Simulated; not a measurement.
# Rh2As2Se2, PBE: a self-consistent calculation at fixed positions

Program: an electronic-structure code (development build), plane waves with its own PAW datasets. The cell is a known structure type with other elements put in, then strained and with its atoms displaced. It was generated, and needn't be a real material.

## Input

Lengths are in Å, energies in eV and positions fractional. Keys for the starting density, mixing and convergence are left out.

```yaml
crystal:
  lattice:
    - [4.882729, -0.017925, -0.039212]
    - [-0.021544, 5.665709, -0.044432]
    - [-0.041173, -0.027008, 3.573973]
  atoms:
    - { symbol: Rh, position: [0.259616, 0.009509, 0.207723] }
    - { symbol: Rh, position: [0.788931, 0.519806, 0.720804] }
    - { symbol: As, position: [0.05297, 0.354278, 0.242045] }
    - { symbol: As, position: [0.940111, 0.86572, 0.745189] }
    - { symbol: Se, position: [0.46906, 0.614138, 0.287126] }
    - { symbol: Se, position: [0.590826, 0.118032, 0.751108] }
kpoints:
  mp_grid: { grid: [4, 3, 5], shift: [0.0, 0.5, 0.5] }
magnetization:
  spin_polarized: false
scf:
  occupations: { method: fermi_dirac }
  lower_state_search: "off"
hamiltonian:
  pseudopotentials: { kind: paw }
  xc: pbe
basis:
  ecutwfc: 420
```

## Result

- Free energy: -33456.9050 eV per cell, -5576.1508 eV per atom (its zero depends on the PAW datasets)
- Energy extrapolated to zero smearing: -33456.8930 eV per cell
- Valence electrons: 96
- k-points at the start of the run: 31
- Spin: not polarised

Electrons near each atom are the smooth valence density's integral over a sphere (radii in Å: Rh 1.40, As 1.40, Se 1.40). The spheres may overlap, only waves up to 11 Å⁻¹ are summed, and the values aren't ionic charges.

| Atom | Electrons |
|---|---|
| Rh 1 | 16.75 |
| Rh 2 | 17.09 |
| As 3 | 14.54 |
| As 4 | 14.83 |
| Se 5 | 15.36 |
| Se 6 | 15.42 |

Long-wave Fourier components of the smooth valence density, as the integral over the cell of the density times exp(-iG·r), in electrons:

| h k l | d, Å | Re | Im |
|---|---|---|---|
| 0 1 0 | 5.665 | 0.58 | 0.11 |
| 1 0 0 | 4.882 | 1.55 | 4.76 |
| 1 -1 0 | 3.712 | 0.50 | -11.6 |
| 1 1 0 | 3.684 | -4.09 | -13.8 |
| 0 0 1 | 3.573 | -1.48 | 0.55 |
| 0 1 -1 | 3.044 | 9.40 | -10.7 |
| 0 1 1 | 3.001 | 3.08 | 5.17 |
| 1 0 -1 | 2.911 | 36.5 | -8.56 |
| 1 0 1 | 2.857 | -32.2 | -0.20 |
| 0 2 0 | 2.833 | 18.8 | -5.72 |
| 1 1 -1 | 2.598 | 25.9 | 2.26 |
| 1 -1 -1 | 2.581 | -23.4 | 3.72 |
| 1 -1 1 | 2.568 | 20.1 | -7.65 |
| 1 1 1 | 2.534 | -29.6 | -2.51 |

This state isn't known to be the ground state.
